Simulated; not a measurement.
# TiRb2Cl6, r2SCAN +U: a self-consistent calculation at fixed positions

Program: an electronic-structure code (development build), plane waves with its own PAW datasets. The cell is a slab in vacuum. It was generated, and needn't be a real material.

## Input

Lengths are in Å, energies in eV and positions fractional. Keys for the starting density, mixing and convergence are left out.

```yaml
crystal:
  lattice:
    - [7.109429, 0.0, 0.0]
    - [-3.667209, -6.102318, 0.0]
    - [0.0, 0.0, 19.96756374]
  atoms:
    - { symbol: Ti, position: [0.822963, 0.161054, 0.49808836] }
    - { symbol: Rb, position: [0.463748, 0.457242, 0.57430961] }
    - { symbol: Rb, position: [0.14871, 0.822128, 0.42569039] }
    - { symbol: Cl, position: [0.675813, 0.312915, 0.4353918] }
    - { symbol: Cl, position: [0.964997, 0.438565, 0.56586349] }
    - { symbol: Cl, position: [0.964741, 0.975941, 0.57184248] }
    - { symbol: Cl, position: [0.670011, 0.829904, 0.43229003] }
    - { symbol: Cl, position: [0.491387, 0.974399, 0.56695459] }
    - { symbol: Cl, position: [0.154743, 0.317838, 0.43408571] }
kpoints:
  mp_grid: { grid: [3, 3, 1], shift: [0.0, 0.0, 0.0] }
magnetization:
  spin_polarized: true
scf:
  occupations: { method: fermi_dirac }
hamiltonian:
  pseudopotentials: { kind: paw }
  xc: r2scan
  hubbard: { projectors: atomic, sites: [{ species: Ti, l: d, u_eff: 5.77 }] }
efield:
  axis: 3
  dipole_correction: true
basis:
  ecutwfc: 500
```

## Result

- Free energy: -15573.6958 eV per cell, -1730.4106 eV per atom (its zero depends on the PAW datasets)
- Energy extrapolated to zero smearing: -15573.6958 eV per cell
- Valence electrons: 72
- k-points at the start of the run: 5
- Spin: collinear, with every site's spin moment under 0.01 μB

Electrons near each atom are the smooth valence density's integral over a sphere (radii in Å: Ti 1.40, Rb 1.40, Cl 1.28). The spheres may overlap, only waves up to 11 Å⁻¹ are summed, and the values aren't ionic charges.

| Atom | Electrons |
|---|---|
| Ti 1 | 10.99 |
| Rb 2 | 7.44 |
| Rb 3 | 7.43 |
| Cl 4 | 6.30 |
| Cl 5 | 6.32 |
| Cl 6 | 6.22 |
| Cl 7 | 6.24 |
| Cl 8 | 6.23 |
| Cl 9 | 6.24 |

Eigenvalues of the Hubbard occupation matrices (spin up; spin down):

- Ti 1 3d: 0.16 0.19 0.21 0.54 0.57; 0.16 0.19 0.21 0.54 0.57

Long-wave Fourier components of the smooth valence density, as its integral over the cell times exp(-iG·r), in electrons:

| h k l | d, Å | Re | Im |
|---|---|---|---|
| 0 0 1 | 19.968 | -65.3 | 0.13 |
| 0 0 2 | 9.984 | 47.4 | -0.10 |
| 0 0 3 | 6.656 | -24.0 | -0.14 |
| 1 -1 0 | 6.192 | -4.92 | 9.91 |
| 0 1 0 | 6.102 | 6.22 | -10.2 |
| 1 0 0 | 6.094 | 5.30 | 9.80 |
| 1 -1 1 | 5.914 | 4.11 | -8.35 |
| 1 -1 -1 | 5.914 | 6.05 | -11.1 |
| 0 1 1 | 5.836 | -4.55 | 9.19 |
| 0 1 -1 | 5.836 | -7.42 | 10.9 |
| 1 0 1 | 5.828 | -5.50 | -11.3 |
| 1 0 -1 | 5.828 | -4.78 | -8.13 |
| 1 -1 2 | 5.262 | -3.82 | 7.00 |
| 1 -1 -2 | 5.262 | -7.05 | 11.4 |

This state isn't known to be the ground state.
